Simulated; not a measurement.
# Mg2Ge2O6, PBE: a self-consistent calculation at fixed positions

Program: an electronic-structure code (development build), plane waves with its own PAW datasets. The cell is strained, with displaced atoms. It was generated, and needn't be a real material.

## Input

Lengths are in Å, energies in eV and positions fractional. Keys for the starting density, mixing and convergence are left out.

```yaml
crystal:
  lattice:
    - [2.472294, 4.268643, -0.001139]
    - [-2.472533, 4.268781, 0.000945]
    - [-2.474387, 1.422866, 4.58397]
  atoms:
    - { symbol: Mg, position: [0.362724, 0.283509, 0.08466] }
    - { symbol: Mg, position: [0.636104, 0.703403, 0.924576] }
    - { symbol: Ge, position: [0.147808, 0.70774, 0.458818] }
    - { symbol: Ge, position: [0.847293, 0.300542, 0.547207] }
    - { symbol: O, position: [0.552962, 0.232736, 0.717991] }
    - { symbol: O, position: [0.214012, 0.826955, 0.737834] }
    - { symbol: O, position: [0.945753, 0.502052, 0.724465] }
    - { symbol: O, position: [0.436866, 0.793318, 0.256123] }
    - { symbol: O, position: [0.789606, 0.174128, 0.265992] }
    - { symbol: O, position: [0.055368, 0.515521, 0.28109] }
kpoints:
  mp_grid: { grid: [5, 5, 4], shift: [0.0, 0.0, 0.0] }
magnetization:
  spin_polarized: false
scf:
  occupations: { method: fermi_dirac }
  lower_state_search: "off"
hamiltonian:
  pseudopotentials: { kind: paw }
  xc: pbe
basis:
  ecutwfc: 420
```

## Result

- Free energy: -15847.9805 eV per cell, -1584.7981 eV per atom (its zero depends on the PAW datasets)
- Energy extrapolated to zero smearing: -15847.9805 eV per cell
- Valence electrons: 84
- k-points at the start of the run: 51
- Spin: not polarised

Electrons near each atom are the smooth valence density's integral over a sphere (radii in Å: Mg 1.40, Ge 1.40, O 0.95). The spheres may overlap, only waves up to 11 Å⁻¹ are summed, and the values aren't ionic charges.

| Atom | Electrons |
|---|---|
| Mg 1 | 9.67 |
| Mg 2 | 9.69 |
| Ge 3 | 14.72 |
| Ge 4 | 14.50 |
| O 5 | 5.82 |
| O 6 | 5.85 |
| O 7 | 5.82 |
| O 8 | 5.80 |
| O 9 | 5.86 |
| O 10 | 5.82 |

Long-wave Fourier components of the smooth valence density, as the integral over the cell of the density times exp(-iG·r), in electrons:

| h k l | d, Å | Re | Im |
|---|---|---|---|
| 0 0 1 | 4.583 | -11.6 | -0.10 |
| 0 1 1 | 4.087 | 3.43 | -0.68 |
| 1 0 0 | 4.085 | 4.92 | -0.23 |
| 1 1 0 | 4.077 | 6.41 | -0.23 |
| 1 0 -1 | 3.634 | -13.8 | -0.57 |
| 0 1 0 | 3.632 | -13.3 | 0.40 |
| 1 1 1 | 3.626 | -12.3 | -0.57 |
| 0 1 2 | 2.681 | -24.4 | 0.15 |
| 1 0 1 | 2.679 | -24.9 | 0.04 |
| 1 1 -1 | 2.677 | -22.8 | -2.00 |
| 1 -1 -1 | 2.472 | 18.2 | 0.63 |
| 1 2 1 | 2.467 | 17.9 | 0.63 |
| 2 1 0 | 2.466 | 20.0 | 1.16 |
| 1 0 -2 | 2.314 | 3.02 | -0.75 |

This state isn't known to be the ground state.
